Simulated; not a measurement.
# Li2Eu2O4, PBE +U: a self-consistent calculation at fixed positions

Program: an electronic-structure code (development build), plane waves with its own PAW datasets. The cell is a known structure type with other elements put in, at an estimated volume. It was generated, and needn't be a real material.

## Input

Lengths are in Å, energies in eV and positions fractional. Keys for the starting density, mixing and convergence are left out.

```yaml
crystal:
  lattice:
    - [3.19444159, 0.0, 0.0]
    - [-3.19444258, 5.53294269, 0.0]
    - [0.0, -1.84431094, 5.47205089]
  atoms:
    - { symbol: Li, position: [0.5, 0.0, 0.5] }
    - { symbol: Li, position: [0.5, 0.5, 0.5] }
    - { symbol: Eu, position: [0.0, 0.0, 0.0] }
    - { symbol: Eu, position: [0.0, 0.5, 0.0] }
    - { symbol: O, position: [0.262, 0.262, 0.786] }
    - { symbol: O, position: [0.262, 0.762, 0.786] }
    - { symbol: O, position: [0.738, 0.238, 0.214] }
    - { symbol: O, position: [0.738, 0.738, 0.214] }
kpoints:
  mp_grid: { grid: [7, 4, 4], shift: [0.5, 0.5, 0.5] }
magnetization:
  spin_polarized: true
scf:
  occupations: { method: fermi_dirac }
hamiltonian:
  pseudopotentials: { kind: paw }
  xc: pbe
  hubbard:
    projectors: all-electron-ortho-atomic
    sites: [{ species: Eu, l: f, u_eff: 5.1 }]
basis:
  ecutwfc: 420
```

## Result

- Free energy: -20217.7560 eV per cell, -2527.2195 eV per atom (its zero depends on the PAW datasets)
- Energy extrapolated to zero smearing: -20217.7560 eV per cell
- Valence electrons: 64
- k-points at the start of the run: 56
- Spin: collinear
- Total spin moment of the cell: about 12.0 μB

Electrons near each atom are the smooth valence density's integral over a sphere (radii in Å: Li 1.40, Eu 1.40, O 0.95). The spheres may overlap, only waves up to 11 Å⁻¹ are summed, and the values aren't ionic charges. The spin moments are the program's own, from other spheres that don't overlap.

| Atom | Electrons | Spin moment, μB |
|---|---|---|
| Li 1 | 2.58 | 0.00 |
| Li 2 | 2.58 | 0.00 |
| Eu 3 | 15.32 | 5.79 |
| Eu 4 | 15.32 | 5.79 |
| O 5 | 5.77 | -0.04 |
| O 6 | 5.77 | -0.04 |
| O 7 | 5.77 | -0.04 |
| O 8 | 5.77 | -0.04 |

Long-wave Fourier components of the smooth valence density, as the integral over the cell of the density times exp(-iG·r), in electrons:

| h k l | d, Å | Re | Im |
|---|---|---|---|
| 0 0 1 | 5.472 | 27.9 | 0.00 |
| 0 0 2 | 2.736 | 5.70 | 0.00 |
| 0 2 -1 | 2.728 | 12.7 | 0.00 |
| 1 0 0 | 2.728 | 12.7 | 0.00 |
| 1 -2 0 | 2.728 | 12.7 | 0.00 |
| 0 2 0 | 2.622 | 3.92 | 0.00 |
| 1 0 -1 | 2.622 | 3.92 | 0.00 |
| 1 -2 1 | 2.622 | 3.92 | 0.00 |
| 0 2 -2 | 2.294 | 31.5 | 0.00 |
| 1 -2 -1 | 2.294 | 31.5 | 0.00 |
| 1 0 1 | 2.294 | 31.5 | 0.00 |
| 0 2 1 | 2.116 | 4.81 | 0.00 |
| 1 -2 2 | 2.116 | 4.81 | 0.00 |
| 1 0 -2 | 2.116 | 4.81 | 0.00 |

This state isn't known to be the ground state.
